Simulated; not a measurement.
# F6TiRb2K, r2SCAN: a self-consistent calculation at fixed positions

Program: an electronic-structure code (development build), plane waves with its own PAW datasets. The cell is strained, with displaced atoms. It was generated, and needn't be a real material.

## Input

Lengths are in Å, energies in eV and positions fractional. Keys for the starting density, mixing and convergence are left out.

```yaml
crystal:
  lattice:
    - [-0.056215, 4.345201, 4.4337]
    - [4.38318, -0.033729, 4.411215]
    - [4.32872, 4.268255, 0.020732]
  atoms:
    - { symbol: F, position: [0.794009, 0.216978, 0.247452] }
    - { symbol: F, position: [0.238177, 0.786228, 0.198726] }
    - { symbol: F, position: [0.201093, 0.775609, 0.805585] }
    - { symbol: F, position: [0.809754, 0.200603, 0.78174] }
    - { symbol: F, position: [0.225853, 0.229823, 0.791084] }
    - { symbol: F, position: [0.764943, 0.78356, 0.224358] }
    - { symbol: Ti, position: [0.979991, 0.008213, 0.020932] }
    - { symbol: Rb, position: [0.257609, 0.234686, 0.258815] }
    - { symbol: Rb, position: [0.738355, 0.732496, 0.788502] }
    - { symbol: K, position: [0.498676, 0.493283, 0.50898] }
kpoints:
  mp_grid: { grid: [4, 4, 4], shift: [0.5, 0.5, 0.5] }
magnetization:
  spin_polarized: false
scf:
  occupations: { method: fermi_dirac }
  lower_state_search: "off"
hamiltonian:
  pseudopotentials: { kind: paw }
  xc: r2scan
basis:
  ecutwfc: 500
```

## Result

- Free energy: -15476.2413 eV per cell, -1547.6241 eV per atom (its zero depends on the PAW datasets)
- Energy extrapolated to zero smearing: -15476.1259 eV per cell
- Valence electrons: 81
- k-points at the start of the run: 32
- Spin: not polarised

Electrons near each atom are the smooth valence density's integral over a sphere (radii in Å: F 0.96, Ti 1.40, Rb 1.40, K 1.40). The spheres may overlap, only waves up to 11 Å⁻¹ are summed, and the values aren't ionic charges.

| Atom | Electrons |
|---|---|
| F 1 | 6.78 |
| F 2 | 6.78 |
| F 3 | 6.76 |
| F 4 | 6.81 |
| F 5 | 6.75 |
| F 6 | 6.77 |
| Ti 7 | 12.18 |
| Rb 8 | 7.45 |
| Rb 9 | 7.45 |
| K 10 | 7.98 |

Long-wave Fourier components of the smooth valence density, as the integral over the cell of the density times exp(-iG·r), in electrons:

| h k l | d, Å | Re | Im |
|---|---|---|---|
| 1 0 0 | 5.110 | 9.94 | 0.69 |
| 0 1 0 | 5.075 | 10.5 | -0.64 |
| 1 1 1 | 5.022 | 6.98 | -0.85 |
| 0 0 1 | 4.990 | 12.1 | -1.32 |
| 1 1 0 | 4.412 | 16.8 | -1.14 |
| 0 1 1 | 4.383 | 17.2 | 0.68 |
| 1 0 1 | 4.322 | 17.9 | 0.07 |
| 1 -1 0 | 3.118 | 12.7 | 3.13 |
| 1 0 -1 | 3.110 | 11.4 | -1.45 |
| 1 2 1 | 3.109 | 10.8 | 2.21 |
| 2 1 1 | 3.103 | 11.2 | 1.47 |
| 0 1 -1 | 3.072 | 11.7 | 5.50 |
| 1 1 2 | 3.039 | 11.4 | -1.43 |
| 2 1 0 | 2.668 | 4.46 | 0.83 |

This state isn't known to be the ground state.
